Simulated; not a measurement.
# Cs4C4N4S4, PBE: a self-consistent calculation at fixed positions

Program: an electronic-structure code (development build), plane waves with its own PAW datasets. The cell is a slab in vacuum. It was generated, and needn't be a real material.

## Input

Lengths are in Å, energies in eV and positions fractional. Keys for the starting density, mixing and convergence are left out.

```yaml
crystal:
  lattice:
    - [6.271705, 0.0, 0.0]
    - [-0.002688, 8.253985, 0.0]
    - [0.0, 0.0, 23.73945276]
  atoms:
    - { symbol: Cs, position: [0.25872, 0.105742, 0.52730964] }
    - { symbol: Cs, position: [0.744142, 0.601675, 0.57579355] }
    - { symbol: Cs, position: [0.247932, 0.403651, 0.35805375] }
    - { symbol: Cs, position: [0.756664, 0.899933, 0.41343538] }
    - { symbol: C, position: [0.226965, 0.554902, 0.52300835] }
    - { symbol: C, position: [0.751371, 0.074964, 0.57788681] }
    - { symbol: C, position: [0.248845, 0.948184, 0.35895292] }
    - { symbol: C, position: [0.750141, 0.447371, 0.41409512] }
    - { symbol: "N", position: [0.279492, 0.466189, 0.56133229] }
    - { symbol: "N", position: [0.742249, 0.973866, 0.5441621] }
    - { symbol: "N", position: [0.259606, 0.046919, 0.39143869] }
    - { symbol: "N", position: [0.750538, 0.535696, 0.37639065] }
    - { symbol: S, position: [0.249549, 0.702444, 0.47581733] }
    - { symbol: S, position: [0.745463, 0.173375, 0.63502726] }
    - { symbol: S, position: [0.254338, 0.809422, 0.64194625] }
    - { symbol: S, position: [0.73886, 0.295159, 0.45966185] }
kpoints:
  mp_grid: { grid: [3, 2, 1], shift: [0.5, 0.5, 0.0] }
magnetization:
  spin_polarized: false
scf:
  occupations: { method: fermi_dirac }
  lower_state_search: "off"
hamiltonian:
  pseudopotentials: { kind: paw }
  xc: pbe
efield:
  axis: 3
  dipole_correction: true
basis:
  ecutwfc: 420
```

## Result

- Free energy: -28832.5212 eV per cell, -1802.0326 eV per atom (its zero depends on the PAW datasets)
- Energy extrapolated to zero smearing: -28832.3095 eV per cell
- Valence electrons: 96
- k-points at the start of the run: 3
- Spin: not polarised

Electrons near each atom are the smooth valence density's integral over a sphere (radii in Å: Cs 1.40, C 1.06, N 1.02, S 1.32). The spheres may overlap, only waves up to 11 Å⁻¹ are summed, and the values aren't ionic charges.

| Atom | Electrons |
|---|---|
| Cs 1 | 6.69 |
| Cs 2 | 6.68 |
| Cs 3 | 6.68 |
| Cs 4 | 6.69 |
| C 5 | 4.69 |
| C 6 | 5.03 |
| C 7 | 4.68 |
| C 8 | 4.92 |
| N 9 | 5.16 |
| N 10 | 5.34 |
| N 11 | 5.42 |
| N 12 | 5.34 |
| S 13 | 5.59 |
| S 14 | 5.68 |
| S 15 | 4.83 |
| S 16 | 5.62 |

Long-wave Fourier components of the smooth valence density, as its integral over the cell times exp(-iG·r), in electrons:

| h k l | d, Å | Re | Im |
|---|---|---|---|
| 0 0 1 | 23.739 | -78.9 | -5.21 |
| 0 0 2 | 11.870 | 38.8 | 5.80 |
| 0 1 0 | 8.254 | 1.21 | -0.58 |
| 0 0 3 | 7.913 | 0.30 | -0.54 |
| 0 1 1 | 7.796 | -2.86 | 4.19 |
| 0 1 -1 | 7.796 | 1.12 | -3.41 |
| 0 1 2 | 6.777 | 2.10 | -3.83 |
| 0 1 -2 | 6.777 | -1.99 | 3.87 |
| 1 0 0 | 6.272 | -1.66 | -0.16 |
| 1 0 1 | 6.064 | -2.78 | -1.82 |
| 1 0 -1 | 6.064 | 5.71 | -0.49 |
| 0 0 4 | 5.935 | -19.6 | -7.72 |
| 0 1 3 | 5.712 | 0.51 | -0.15 |
| 0 1 -3 | 5.712 | 0.93 | -0.37 |

This state isn't known to be the ground state.
